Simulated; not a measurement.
# Sr4Pd4In2, PBE: a self-consistent calculation at fixed positions

Program: an electronic-structure code (development build), plane waves with its own PAW datasets. The cell is strained, with displaced atoms. It was generated, and needn't be a real material.

## Input

Lengths are in Å, energies in eV and positions fractional. Keys for the starting density, mixing and convergence are left out.

```yaml
crystal:
  lattice:
    - [0.006703, 6.183822, -0.027596]
    - [5.342373, -3.086087, -0.063866]
    - [2.12219, 0.039084, -8.260597]
  atoms:
    - { symbol: Sr, position: [0.497681, 0.699196, 0.648987] }
    - { symbol: Sr, position: [0.825123, 0.308718, 0.832247] }
    - { symbol: Sr, position: [0.490576, 0.290711, 0.35502] }
    - { symbol: Sr, position: [0.236514, 0.725781, 0.175936] }
    - { symbol: Pd, position: [0.218732, 0.224101, 0.998949] }
    - { symbol: Pd, position: [0.982571, 0.71853, 0.53312] }
    - { symbol: Pd, position: [0.729737, 0.742642, 0.045779] }
    - { symbol: Pd, position: [0.994551, 0.231665, 0.498762] }
    - { symbol: In, position: [0.149174, 0.9721, 0.774127] }
    - { symbol: In, position: [0.873036, 0.01338, 0.248982] }
kpoints:
  mp_grid: { grid: [4, 4, 3], shift: [0.0, 0.0, 0.5] }
magnetization:
  spin_polarized: false
scf:
  occupations: { method: fermi_dirac, width: 0.146 }
  lower_state_search: "off"
hamiltonian:
  pseudopotentials: { kind: paw }
  xc: pbe
basis:
  ecutwfc: 420
```

## Result

- Free energy: -53269.8026 eV per cell, -5326.9803 eV per atom (its zero depends on the PAW datasets)
- Energy extrapolated to zero smearing: -53269.6159 eV per cell
- Valence electrons: 138
- k-points at the start of the run: 26
- Spin: not polarised

Electrons near each atom are the smooth valence density's integral over a sphere (radii in Å: Sr 1.40, Pd 1.40, In 1.40). The spheres may overlap, only waves up to 11 Å⁻¹ are summed, and the values aren't ionic charges.

| Atom | Electrons |
|---|---|
| Sr 1 | 8.03 |
| Sr 2 | 8.06 |
| Sr 3 | 8.04 |
| Sr 4 | 8.03 |
| Pd 5 | 17.28 |
| Pd 6 | 17.22 |
| Pd 7 | 17.24 |
| Pd 8 | 17.21 |
| In 9 | 11.51 |
| In 10 | 11.63 |

Long-wave Fourier components of the smooth valence density, as its integral over the cell times exp(-iG·r), in electrons:

| h k l | d, Å | Re | Im |
|---|---|---|---|
| 0 0 1 | 8.229 | -0.75 | -1.53 |
| 1 -1 0 | 5.304 | 32.4 | 1.77 |
| 1 0 0 | 5.303 | 35.2 | 0.13 |
| 0 1 0 | 5.158 | 13.5 | 1.22 |
| 0 1 1 | 5.002 | 5.03 | -1.85 |
| 1 0 1 | 4.779 | -9.87 | 0.98 |
| 1 -1 -1 | 4.742 | 11.4 | 7.04 |
| 1 -1 1 | 4.220 | 30.2 | -5.39 |
| 1 0 -1 | 4.194 | -24.7 | -7.58 |
| 0 0 2 | 4.114 | 24.4 | -9.93 |
| 0 1 -1 | 3.930 | 4.99 | 2.37 |
| 0 1 2 | 3.730 | 18.5 | -1.73 |
| 1 0 2 | 3.502 | 18.2 | 0.14 |
| 1 -1 -2 | 3.473 | 12.6 | 7.99 |

This state isn't known to be the ground state.
